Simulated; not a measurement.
# Sc2, PBE: a self-consistent calculation at fixed positions

Program: an electronic-structure code (development build), plane waves with its own PAW datasets. The cell is a slab in vacuum. It was generated, and needn't be a real material.

## Input

Lengths are in Å, energies in eV and positions fractional. Keys for the starting density, mixing and convergence are left out.

```yaml
crystal:
  lattice:
    - [3.32683, 0.0, 0.0]
    - [1.653627, 2.997045, 0.0]
    - [0.0, 0.0, 20.792568]
  atoms:
    - { symbol: Sc, position: [0.345898, 0.389975, 0.062246] }
    - { symbol: Sc, position: [0.644345, 0.69322, 0.189219] }
kpoints:
  mp_grid: { grid: [6, 6, 1], shift: [0.0, 0.0, 0.0] }
magnetization:
  spin_polarized: false
scf:
  occupations: { method: fermi_dirac, width: 0.0408 }
  lower_state_search: "off"
hamiltonian:
  pseudopotentials: { kind: paw }
  xc: pbe
basis:
  ecutwfc: 420
```

## Result

- Free energy: -4270.0406 eV per cell, -2135.0203 eV per atom (its zero depends on the PAW datasets)
- Energy extrapolated to zero smearing: -4270.0222 eV per cell
- Valence electrons: 22
- k-points at the start of the run: 20
- Spin: not polarised

Electrons near each atom are the smooth valence density's integral over a sphere (radii in Å: Sc 1.40). The spheres may overlap, only waves up to 11 Å⁻¹ are summed, and the values aren't ionic charges.

| Atom | Electrons |
|---|---|
| Sc 1 | 9.37 |
| Sc 2 | 9.37 |

Long-wave Fourier components of the smooth valence density, as its integral over the cell times exp(-iG·r), in electrons:

| h k l | d, Å | Re | Im |
|---|---|---|---|
| 0 0 1 | 20.793 | 14.1 | -14.2 |
| 0 0 2 | 10.396 | -0.13 | -14.5 |
| 0 0 3 | 6.931 | -5.18 | -5.04 |
| 0 0 4 | 5.198 | 0.14 | 0.00 |
| 0 0 5 | 4.159 | 4.29 | -4.49 |
| 0 0 6 | 3.465 | -0.28 | -10.2 |
| 0 1 0 | 2.997 | -6.96 | 1.86 |
| 0 0 7 | 2.970 | -8.61 | -8.07 |
| 0 1 1 | 2.966 | -1.37 | 2.40 |
| 0 1 -1 | 2.966 | -9.01 | -5.26 |
| 1 0 0 | 2.913 | -7.19 | -0.22 |
| 1 1 0 | 2.905 | -3.74 | 0.88 |
| 1 0 1 | 2.885 | -2.09 | 1.98 |
| 1 0 -1 | 2.885 | -7.02 | -7.54 |

This state isn't known to be the ground state.
